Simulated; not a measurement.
# Tb3Si6Ag6, r2SCAN: a self-consistent calculation at fixed positions

Program: an electronic-structure code (development build), plane waves with its own PAW datasets. The cell is a slab in vacuum. It was generated, and needn't be a real material.

## Input

Lengths are in Å, energies in eV and positions fractional. Keys for the starting density, mixing and convergence are left out.

```yaml
crystal:
  lattice:
    - [5.956367, 0.0, 0.0]
    - [-0.185208, 5.952544, 0.0]
    - [0.0, 0.0, 23.33092436]
  atoms:
    - { symbol: Tb, position: [0.748479, 0.114155, 0.38688811] }
    - { symbol: Tb, position: [0.302955, 0.338081, 0.50021454] }
    - { symbol: Tb, position: [0.817897, 0.559096, 0.61313931] }
    - { symbol: Si, position: [0.264611, 0.279527, 0.36432333] }
    - { symbol: Si, position: [0.773003, 0.498762, 0.48021092] }
    - { symbol: Si, position: [0.298118, 0.727291, 0.5893864] }
    - { symbol: Si, position: [0.267044, 0.951513, 0.41199194] }
    - { symbol: Si, position: [0.783896, 0.179332, 0.52474952] }
    - { symbol: Si, position: [0.330136, 0.39485, 0.63567667] }
    - { symbol: Ag, position: [0.025358, 0.603826, 0.38583003] }
    - { symbol: Ag, position: [0.540966, 0.825711, 0.49862033] }
    - { symbol: Ag, position: [0.065038, 0.043348, 0.61185475] }
    - { symbol: Ag, position: [0.516108, 0.61157, 0.38467994] }
    - { symbol: Ag, position: [0.044253, 0.836573, 0.50212015] }
    - { symbol: Ag, position: [0.556984, 0.072579, 0.61562174] }
kpoints:
  mp_grid: { grid: [3, 3, 1], shift: [0.5, 0.5, 0.0] }
magnetization:
  spin_polarized: false
scf:
  occupations: { method: fermi_dirac, width: 0.0325 }
hamiltonian:
  pseudopotentials: { kind: paw }
  xc: r2scan
efield:
  axis: 3
  dipole_correction: true
basis:
  ecutwfc: 500
```

## Result

- Free energy: -79312.3296 eV per cell, -5287.4886 eV per atom (its zero depends on the PAW datasets)
- Energy extrapolated to zero smearing: -79312.2998 eV per cell
- Valence electrons: 195
- k-points at the start of the run: 5
- Spin: not polarised

Electrons near each atom are the smooth valence density's integral over a sphere (radii in Å: Tb 1.40, Si 1.40, Ag 1.40). The spheres may overlap, only waves up to 11 Å⁻¹ are summed, and the values aren't ionic charges.

| Atom | Electrons |
|---|---|
| Tb 1 | 16.70 |
| Tb 2 | 16.76 |
| Tb 3 | 16.71 |
| Si 4 | 3.40 |
| Si 5 | 3.61 |
| Si 6 | 3.53 |
| Si 7 | 3.49 |
| Si 8 | 3.56 |
| Si 9 | 3.37 |
| Ag 10 | 18.15 |
| Ag 11 | 18.29 |
| Ag 12 | 18.18 |
| Ag 13 | 18.15 |
| Ag 14 | 18.26 |
| Ag 15 | 18.19 |

Long-wave Fourier components of the smooth valence density, as its integral over the cell times exp(-iG·r), in electrons:

| h k l | d, Å | Re | Im |
|---|---|---|---|
| 0 0 1 | 23.331 | -161 | 0.08 |
| 0 0 2 | 11.665 | 79.7 | -0.40 |
| 0 0 3 | 7.777 | 4.75 | 0.94 |
| 1 0 0 | 5.954 | -1.22 | 7.78 |
| 0 1 0 | 5.952 | 7.96 | 16.5 |
| 0 0 4 | 5.833 | -50.2 | -1.45 |
| 1 0 1 | 5.769 | 1.98 | -0.20 |
| 1 0 -1 | 5.769 | 1.11 | -6.83 |
| 0 1 1 | 5.768 | 1.46 | 1.57 |
| 0 1 -1 | 5.768 | -17.8 | -34.3 |
| 1 0 2 | 5.303 | -3.52 | -13.0 |
| 1 0 -2 | 5.303 | -1.83 | -1.98 |
| 0 1 2 | 5.302 | -5.98 | -11.1 |
| 0 1 -2 | 5.302 | 22.5 | 42.1 |

This state isn't known to be the ground state.
